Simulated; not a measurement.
# Ga6Dy2, PBE: a self-consistent calculation at fixed positions

Program: an electronic-structure code (development build), plane waves with its own PAW datasets. The cell is a slab in vacuum. It was generated, and needn't be a real material.

## Input

Lengths are in Å, energies in eV and positions fractional. Keys for the starting density, mixing and convergence are left out.

```yaml
crystal:
  lattice:
    - [4.276794, 0.0, 0.0]
    - [-0.216951, -4.085441, 0.0]
    - [0.0, 0.0, 21.36919]
  atoms:
    - { symbol: Ga, position: [0.970784, 0.386454, 0.051475] }
    - { symbol: Ga, position: [0.068501, 0.416077, 0.253539] }
    - { symbol: Ga, position: [0.499524, 0.410923, 0.155727] }
    - { symbol: Ga, position: [0.481128, 0.463851, 0.349872] }
    - { symbol: Ga, position: [0.508792, 0.983664, 0.044341] }
    - { symbol: Ga, position: [0.505395, 0.949473, 0.239537] }
    - { symbol: Dy, position: [0.967945, 0.907312, 0.143873] }
    - { symbol: Dy, position: [0.987886, 0.8602, 0.348814] }
kpoints:
  mp_grid: { grid: [4, 5, 1], shift: [0.0, 0.5, 0.0] }
magnetization:
  spin_polarized: false
scf:
  occupations: { method: fermi_dirac }
  lower_state_search: "off"
hamiltonian:
  pseudopotentials: { kind: paw }
  xc: pbe
basis:
  ecutwfc: 420
```

## Result

- Free energy: -43902.6671 eV per cell, -5487.8334 eV per atom (its zero depends on the PAW datasets)
- Energy extrapolated to zero smearing: -43901.9084 eV per cell
- Valence electrons: 118
- k-points at the start of the run: 11
- Spin: not polarised

Electrons near each atom are the smooth valence density's integral over a sphere (radii in Å: Ga 1.40, Dy 1.40). The spheres may overlap, only waves up to 11 Å⁻¹ are summed, and the values aren't ionic charges.

| Atom | Electrons |
|---|---|
| Ga 1 | 11.91 |
| Ga 2 | 12.06 |
| Ga 3 | 12.09 |
| Ga 4 | 12.06 |
| Ga 5 | 11.83 |
| Ga 6 | 12.05 |
| Dy 7 | 18.10 |
| Dy 8 | 18.04 |

Long-wave Fourier components of the smooth valence density, as its integral over the cell times exp(-iG·r), in electrons:

| h k l | d, Å | Re | Im |
|---|---|---|---|
| 0 0 1 | 21.369 | 25.5 | -86.1 |
| 0 0 2 | 10.685 | -23.7 | -15.5 |
| 0 0 3 | 7.123 | 13.9 | -13.8 |
| 0 0 4 | 5.342 | -15.3 | -20.7 |
| 0 0 5 | 4.274 | 1.76 | 10.3 |
| 1 0 0 | 4.271 | 8.23 | 1.47 |
| 1 0 1 | 4.188 | -1.28 | -2.00 |
| 1 0 -1 | 4.188 | 0.55 | 10.9 |
| 0 1 0 | 4.085 | 6.56 | 4.34 |
| 0 1 1 | 4.013 | 12.3 | -11.7 |
| 0 1 -1 | 4.013 | 1.06 | -5.02 |
| 1 0 2 | 3.966 | 3.61 | 5.91 |
| 1 0 -2 | 3.966 | -5.77 | 4.58 |
| 0 1 2 | 3.816 | -6.45 | -12.3 |

This state isn't known to be the ground state.
